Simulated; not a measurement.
# V2O6Mg, r2SCAN: a self-consistent calculation at fixed positions

Program: an electronic-structure code (development build), plane waves with its own PAW datasets. The cell matches entry 1522587 of the Crystallography Open Database, at 1.042 times its volume per atom.

## Input

Lengths are in Å, energies in eV and positions fractional. Keys for the starting density, mixing and convergence are left out.

```yaml
crystal:
  lattice:
    - [4.70317323, 1.775031, 0.0]
    - [4.70317323, -1.775031, 0.0]
    - [2.53066098, 0.0, -6.33673902]
  atoms:
    - { symbol: V, position: [0.80514, 0.80514, 0.6564] }
    - { symbol: V, position: [0.19486, 0.19486, 0.3436] }
    - { symbol: O, position: [0.9607, 0.9607, 0.7236] }
    - { symbol: O, position: [0.0393, 0.0393, 0.2764] }
    - { symbol: Mg, position: [0.0, 0.0, 0.0] }
    - { symbol: O, position: [0.693, 0.693, 0.4348] }
    - { symbol: O, position: [0.307, 0.307, 0.5652] }
    - { symbol: O, position: [0.6517, 0.6517, 0.8867] }
    - { symbol: O, position: [0.3483, 0.3483, 0.1133] }
kpoints:
  mp_grid: { grid: [6, 6, 3], shift: [0.0, 0.0, 0.5] }
magnetization:
  spin_polarized: false
scf:
  occupations: { method: fermi_dirac }
  lower_state_search: "off"
hamiltonian:
  pseudopotentials: { kind: paw }
  xc: r2scan
basis:
  ecutwfc: 500
```

## Result

- Free energy: -11180.2206 eV per cell, -1242.2467 eV per atom (its zero depends on the PAW datasets)
- Energy extrapolated to zero smearing: -11180.2206 eV per cell
- Valence electrons: 72
- k-points at the start of the run: 34
- Spin: not polarised

Electrons near each atom are the smooth valence density's integral over a sphere (radii in Å: V 1.40, O 0.95, Mg 1.40). The spheres may overlap, only waves up to 11 Å⁻¹ are summed, and the values aren't ionic charges.

| Atom | Electrons |
|---|---|
| V 1 | 14.07 |
| V 2 | 14.07 |
| O 3 | 5.72 |
| O 4 | 5.72 |
| Mg 5 | 9.18 |
| O 6 | 5.77 |
| O 7 | 5.77 |
| O 8 | 5.73 |
| O 9 | 5.73 |

Long-wave Fourier components of the smooth valence density, as its integral over the cell times exp(-iG·r), in electrons:

| h k l | d, Å | Re | Im |
|---|---|---|---|
| 0 0 1 | 6.337 | -7.35 | 0.00 |
| 1 1 1 | 4.449 | 7.88 | 0.00 |
| 1 1 0 | 4.368 | -9.37 | 0.00 |
| 0 1 0 | 3.289 | 13.4 | 0.00 |
| 1 0 0 | 3.289 | 13.4 | 0.00 |
| 1 1 2 | 3.187 | 23.7 | 0.00 |
| 0 0 2 | 3.168 | -0.47 | 0.00 |
| 0 1 1 | 3.102 | -15.2 | 0.00 |
| 1 0 1 | 3.102 | -15.2 | 0.00 |
| 1 1 -1 | 3.099 | 26.7 | 0.00 |
| 0 1 -1 | 2.765 | 17.1 | 0.00 |
| 1 0 -1 | 2.765 | 17.1 | 0.00 |
| 0 1 2 | 2.460 | -3.77 | 0.00 |
| 1 0 2 | 2.460 | -3.77 | 0.00 |

This state isn't known to be the ground state.
